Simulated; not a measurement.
# PtK2Br6, a composed functional: a self-consistent calculation at fixed positions

Program: an electronic-structure code (development build), plane waves with its own PAW datasets. The cell is strained, with displaced atoms. It was generated, and needn't be a real material.

## Input

Lengths are in Å, energies in eV and positions fractional. Keys for the starting density, mixing and convergence are left out.

```yaml
crystal:
  lattice:
    - [0.00564, 5.171092, 5.211026]
    - [5.181203, -0.011907, 5.228573]
    - [5.166317, 5.173753, 0.002979]
  atoms:
    - { symbol: Pt, position: [0.05824, 0.934672, 0.005217] }
    - { symbol: K, position: [0.25406, 0.234986, 0.250732] }
    - { symbol: K, position: [0.746855, 0.740308, 0.737459] }
    - { symbol: Br, position: [0.788369, 0.247895, 0.217106] }
    - { symbol: Br, position: [0.246631, 0.730884, 0.199439] }
    - { symbol: Br, position: [0.265641, 0.703359, 0.810895] }
    - { symbol: Br, position: [0.76543, 0.229188, 0.757266] }
    - { symbol: Br, position: [0.168977, 0.258718, 0.789145] }
    - { symbol: Br, position: [0.731608, 0.762518, 0.237481] }
kpoints:
  mp_grid: { grid: [3, 3, 3], shift: [0.0, 0.0, 0.5] }
magnetization:
  spin_polarized: false
scf:
  occupations: { method: fermi_dirac }
  lower_state_search: "off"
hamiltonian:
  pseudopotentials: { kind: paw }
  xc: { exchange: r2scan, correlation: pbesol }
basis:
  ecutwfc: 500
```

## Result

- Free energy: -32442.2867 eV per cell, -3604.6985 eV per atom (its zero depends on the PAW datasets)
- Energy extrapolated to zero smearing: -32442.2819 eV per cell
- Valence electrons: 78
- k-points at the start of the run: 14
- Spin: not polarised

Electrons near each atom are the smooth valence density's integral over a sphere (radii in Å: Pt 1.40, K 1.40, Br 1.40). The spheres may overlap, only waves up to 11 Å⁻¹ are summed, and the values aren't ionic charges.

| Atom | Electrons |
|---|---|
| Pt 1 | 17.58 |
| K 2 | 7.79 |
| K 3 | 7.79 |
| Br 4 | 6.08 |
| Br 5 | 6.98 |
| Br 6 | 6.40 |
| Br 7 | 6.09 |
| Br 8 | 6.18 |
| Br 9 | 6.07 |

Long-wave Fourier components of the smooth valence density, as its integral over the cell times exp(-iG·r), in electrons:

| h k l | d, Å | Re | Im |
|---|---|---|---|
| 0 1 0 | 6.009 | 13.1 | 5.74 |
| 1 1 1 | 5.990 | 20.2 | 0.93 |
| 0 0 1 | 5.986 | 22.0 | -0.72 |
| 1 0 0 | 5.982 | 17.7 | -4.71 |
| 1 1 0 | 5.218 | 11.5 | -2.16 |
| 1 0 1 | 5.178 | 9.49 | -7.49 |
| 0 1 1 | 5.171 | 9.66 | 4.34 |
| 0 1 -1 | 3.681 | 14.4 | 7.51 |
| 1 2 1 | 3.680 | 14.4 | 8.85 |
| 2 1 1 | 3.671 | 16.6 | -9.99 |
| 1 0 -1 | 3.666 | 17.0 | -8.11 |
| 1 -1 0 | 3.662 | 12.5 | -3.25 |
| 1 1 2 | 3.656 | 17.8 | 0.95 |
| 1 2 0 | 3.148 | 6.34 | 4.43 |

This state isn't known to be the ground state.
